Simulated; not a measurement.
# Tb2Si4Mn4, PBE +U: a self-consistent calculation at fixed positions

Program: an electronic-structure code (development build), plane waves with its own PAW datasets. The cell is a known structure type with other elements put in, at an estimated volume. It was generated, and needn't be a real material.

## Input

Lengths are in Å, energies in eV and positions fractional. Keys for the starting density, mixing and convergence are left out.

```yaml
crystal:
  lattice:
    - [3.92953412, 3.92953412, 0.0]
    - [5.89430118, 1.96476706, -5.12715803]
    - [1.96476706, 5.89430118, -5.12715803]
  atoms:
    - { symbol: Tb, position: [0.0, 0.0, 0.0], spin: 6.0 }
    - { symbol: Tb, position: [0.5, 0.5, 0.5], spin: -6.0 }
    - { symbol: Si, position: [0.272, 0.114, 0.114], spin: 0.0 }
    - { symbol: Si, position: [0.772, 0.614, 0.614], spin: 0.0 }
    - { symbol: Si, position: [0.228, 0.386, 0.386], spin: 0.0 }
    - { symbol: Si, position: [0.728, 0.886, 0.886], spin: 0.0 }
    - { symbol: Mn, position: [0.25, 0.0, 0.5], spin: 4.5 }
    - { symbol: Mn, position: [0.75, 0.5, 0.0], spin: -4.5 }
    - { symbol: Mn, position: [0.25, 0.5, 0.0], spin: 4.5 }
    - { symbol: Mn, position: [0.75, 0.0, 0.5], spin: -4.5 }
kpoints:
  mp_grid: { grid: [5, 4, 4], shift: [0.5, 0.0, 0.0] }
magnetization:
  spin_polarized: true
scf:
  occupations: { method: fermi_dirac }
hamiltonian:
  pseudopotentials: { kind: paw }
  xc: pbe
  hubbard:
    projectors: all-electron-ortho-atomic
    sites:
      - { species: Mn, l: d, u_eff: 6.54 }
      - { species: Tb, l: f, u_eff: 2.63 }
basis:
  ecutwfc: 420
```

## Result

- Free energy: -38017.4666 eV per cell, -3801.7467 eV per atom (its zero depends on the PAW datasets)
- Energy extrapolated to zero smearing: -38017.4119 eV per cell
- Valence electrons: 114
- k-points at the start of the run: 42 (the crystal's symmetry wasn't imposed)
- Spin: collinear
- Total spin moment of the cell: about -4.1 μB

Electrons near each atom are the smooth valence density's integral over a sphere (radii in Å: Tb 1.40, Si 1.40, Mn 1.40). The spheres may overlap, only waves up to 11 Å⁻¹ are summed, and the values aren't ionic charges. The spin moments are the program's own, from other spheres that don't overlap.

| Atom | Electrons | Spin moment, μB |
|---|---|---|
| Tb 1 | 16.85 | 6.12 |
| Tb 2 | 16.85 | 6.12 |
| Si 3 | 3.90 | 0.10 |
| Si 4 | 3.90 | 0.10 |
| Si 5 | 3.90 | 0.10 |
| Si 6 | 3.90 | 0.10 |
| Mn 7 | 14.59 | -3.99 |
| Mn 8 | 14.59 | -3.99 |
| Mn 9 | 14.59 | -3.99 |
| Mn 10 | 14.59 | -3.99 |

Long-wave Fourier components of the smooth valence density, as its integral over the cell times exp(-iG·r), in electrons:

| h k l | d, Å | Re | Im |
|---|---|---|---|
| 0 1 1 | 5.127 | -19.3 | 0.00 |
| 1 1 0 | 3.669 | 21.1 | 0.00 |
| 1 1 2 | 3.669 | 21.1 | 0.00 |
| 1 2 1 | 3.669 | 21.1 | 0.00 |
| 1 0 1 | 3.669 | 21.1 | 0.00 |
| 0 1 -1 | 2.779 | -14.3 | 0.00 |
| 2 2 2 | 2.779 | -14.3 | 0.00 |
| 1 0 -1 | 2.579 | 21.6 | 0.00 |
| 1 2 3 | 2.579 | 21.6 | 0.00 |
| 1 3 2 | 2.579 | 21.6 | 0.00 |
| 1 -1 0 | 2.579 | 21.6 | 0.00 |
| 0 2 2 | 2.564 | 54.4 | 0.00 |
| 0 0 2 | 2.443 | 55.1 | 0.00 |
| 0 2 0 | 2.443 | 55.1 | 0.00 |

This state isn't known to be the ground state. An open f shell has many self-consistent states, and a run often ends in a higher one.
